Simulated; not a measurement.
# AsHo3F8, a composed functional: a self-consistent calculation at fixed positions

Program: an electronic-structure code (development build), plane waves with its own PAW datasets. The cell is a known structure type with other elements put in, at an estimated volume. It was generated, and needn't be a real material.

## Input

Lengths are in Å, energies in eV and positions fractional. Keys for the starting density, mixing and convergence are left out.

```yaml
crystal:
  lattice:
    - [0.0, 5.529795, 0.0]
    - [5.529795, 0.0, 0.0]
    - [2.764897, 2.764897, -5.512113]
  atoms:
    - { symbol: As, position: [0.0, 0.0, 0.0] }
    - { symbol: Ho, position: [0.25, 0.75, 0.5] }
    - { symbol: Ho, position: [0.75, 0.25, 0.5] }
    - { symbol: Ho, position: [0.5, 0.5, 0.0] }
    - { symbol: F, position: [0.35021, 0.35021, 0.76618] }
    - { symbol: F, position: [0.35021, 0.88361, 0.76618] }
    - { symbol: F, position: [0.88361, 0.88361, 0.76618] }
    - { symbol: F, position: [0.88361, 0.35021, 0.76618] }
    - { symbol: F, position: [0.64979, 0.11639, 0.23382] }
    - { symbol: F, position: [0.64979, 0.64979, 0.23382] }
    - { symbol: F, position: [0.11639, 0.64979, 0.23382] }
    - { symbol: F, position: [0.11639, 0.11639, 0.23382] }
kpoints:
  mp_grid: { grid: [4, 4, 3], shift: [0.0, 0.0, 0.0] }
magnetization:
  spin_polarized: false
scf:
  occupations: { method: fermi_dirac }
  lower_state_search: "off"
hamiltonian:
  pseudopotentials: { kind: paw }
  xc: { exchange: { rpw86: 0.33, pbe: 0.67 }, correlation: pbe }
basis:
  ecutwfc: 420
```

## Result

- Free energy: -45381.8947 eV per cell, -3781.8246 eV per atom (its zero depends on the PAW datasets)
- Energy extrapolated to zero smearing: -45380.8242 eV per cell
- Valence electrons: 134
- k-points at the start of the run: 17
- Spin: not polarised

Electrons near each atom are the smooth valence density's integral over a sphere (radii in Å: As 1.40, Ho 1.40, F 0.96). The spheres may overlap, only waves up to 11 Å⁻¹ are summed, and the values aren't ionic charges.

| Atom | Electrons |
|---|---|
| As 1 | 13.70 |
| Ho 2 | 18.97 |
| Ho 3 | 18.97 |
| Ho 4 | 18.97 |
| F 5 | 6.72 |
| F 6 | 6.72 |
| F 7 | 6.72 |
| F 8 | 6.72 |
| F 9 | 6.72 |
| F 10 | 6.72 |
| F 11 | 6.72 |
| F 12 | 6.72 |

Long-wave Fourier components of the smooth valence density, as its integral over the cell times exp(-iG·r), in electrons:

| h k l | d, Å | Re | Im |
|---|---|---|---|
| 0 0 1 | 5.512 | 0.23 | 0.00 |
| 0 1 0 | 4.943 | -0.88 | 0.00 |
| 0 1 1 | 4.943 | -0.88 | 0.00 |
| 1 0 0 | 4.943 | -0.88 | 0.00 |
| 1 0 1 | 4.943 | -0.88 | 0.00 |
| 1 1 1 | 3.910 | -3.86 | 0.00 |
| 1 -1 0 | 3.910 | -3.86 | 0.00 |
| 1 1 0 | 3.189 | 53.1 | 0.00 |
| 1 1 2 | 3.189 | 53.1 | 0.00 |
| 1 -1 1 | 3.189 | 53.1 | 0.00 |
| 1 -1 -1 | 3.189 | 53.1 | 0.00 |
| 0 1 2 | 3.061 | -6.58 | 0.00 |
| 0 1 -1 | 3.061 | -6.58 | 0.00 |
| 1 0 2 | 3.061 | -6.58 | 0.00 |

This state isn't known to be the ground state.
